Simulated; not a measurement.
# B3N5LiSr4, r2SCAN: a self-consistent calculation at fixed positions

Program: an electronic-structure code (development build), plane waves with its own PAW datasets. The cell is a crystal's, with a point defect. It was generated, and needn't be a real material.

## Input

Lengths are in Å, energies in eV and positions fractional. Keys for the starting density, mixing and convergence are left out.

```yaml
crystal:
  lattice:
    - [-3.66615, 3.574592, 3.618629]
    - [3.584926, -3.536521, 3.499334]
    - [3.687892, 3.558264, -3.580558]
  atoms:
    - { symbol: B, position: [0.99774, 0.501604, 0.498171] }
    - { symbol: B, position: [0.498678, 0.999731, 0.500605] }
    - { symbol: B, position: [0.499081, 0.498834, 0.99956] }
    - { symbol: "N", position: [0.999032, 0.320028, 0.329425] }
    - { symbol: "N", position: [0.000938, 0.687501, 0.6832] }
    - { symbol: "N", position: [0.684159, 0.996655, 0.68041] }
    - { symbol: "N", position: [0.324619, 0.316041, 0.993403] }
    - { symbol: "N", position: [0.67688, 0.677528, 0.992314] }
    - { symbol: Li, position: [0.997011, 0.001135, 0.998564] }
    - { symbol: Sr, position: [0.486474, 0.493866, 0.496393] }
    - { symbol: Sr, position: [0.492462, 0.99839, 0.996239] }
    - { symbol: Sr, position: [0.994304, 0.990669, 0.493266] }
    - { symbol: Sr, position: [0.001919, 0.505863, 0.006838] }
kpoints:
  mp_grid: { grid: [4, 4, 4], shift: [0.0, 0.5, 0.5] }
magnetization:
  spin_polarized: false
scf:
  occupations: { method: fermi_dirac }
  lower_state_search: "off"
hamiltonian:
  pseudopotentials: { kind: paw }
  xc: r2scan
basis:
  ecutwfc: 500
```

## Result

- Free energy: -16831.9128 eV per cell, -1294.7625 eV per atom (its zero depends on the PAW datasets)
- Energy extrapolated to zero smearing: -16831.8404 eV per cell
- Valence electrons: 77
- k-points at the start of the run: 32
- Spin: not polarised

Electrons near each atom are the smooth valence density's integral over a sphere (radii in Å: B 1.15, N 1.02, Li 1.40, Sr 1.40). The spheres may overlap, only waves up to 11 Å⁻¹ are summed, and the values aren't ionic charges.

| Atom | Electrons |
|---|---|
| B 1 | 4.72 |
| B 2 | 3.55 |
| B 3 | 5.01 |
| N 4 | 5.26 |
| N 5 | 5.18 |
| N 6 | 5.15 |
| N 7 | 5.29 |
| N 8 | 5.24 |
| Li 9 | 2.89 |
| Sr 10 | 8.18 |
| Sr 11 | 8.18 |
| Sr 12 | 8.19 |
| Sr 13 | 8.16 |

Long-wave Fourier components of the smooth valence density, as its integral over the cell times exp(-iG·r), in electrons:

| h k l | d, Å | Re | Im |
|---|---|---|---|
| 1 0 -1 | 5.144 | -3.27 | 0.52 |
| 0 0 1 | 5.108 | 3.24 | 4.08 |
| 1 -1 0 | 5.076 | 3.75 | 3.55 |
| 1 0 0 | 5.065 | 3.30 | 3.41 |
| 0 1 0 | 5.029 | -2.58 | 0.60 |
| 0 1 -1 | 5.011 | 3.52 | -4.11 |
| 1 -1 -1 | 3.636 | -8.80 | -1.24 |
| 1 -1 1 | 3.566 | -1.84 | -3.22 |
| 1 1 -1 | 3.558 | -8.49 | -0.70 |
| 1 0 -2 | 2.971 | -8.57 | -3.26 |
| 2 -1 -1 | 2.970 | -8.70 | 3.90 |
| 2 0 -1 | 2.946 | -8.33 | 2.91 |
| 0 1 1 | 2.937 | -8.57 | 3.50 |
| 2 -1 0 | 2.936 | -8.07 | -2.38 |

This state isn't known to be the ground state.
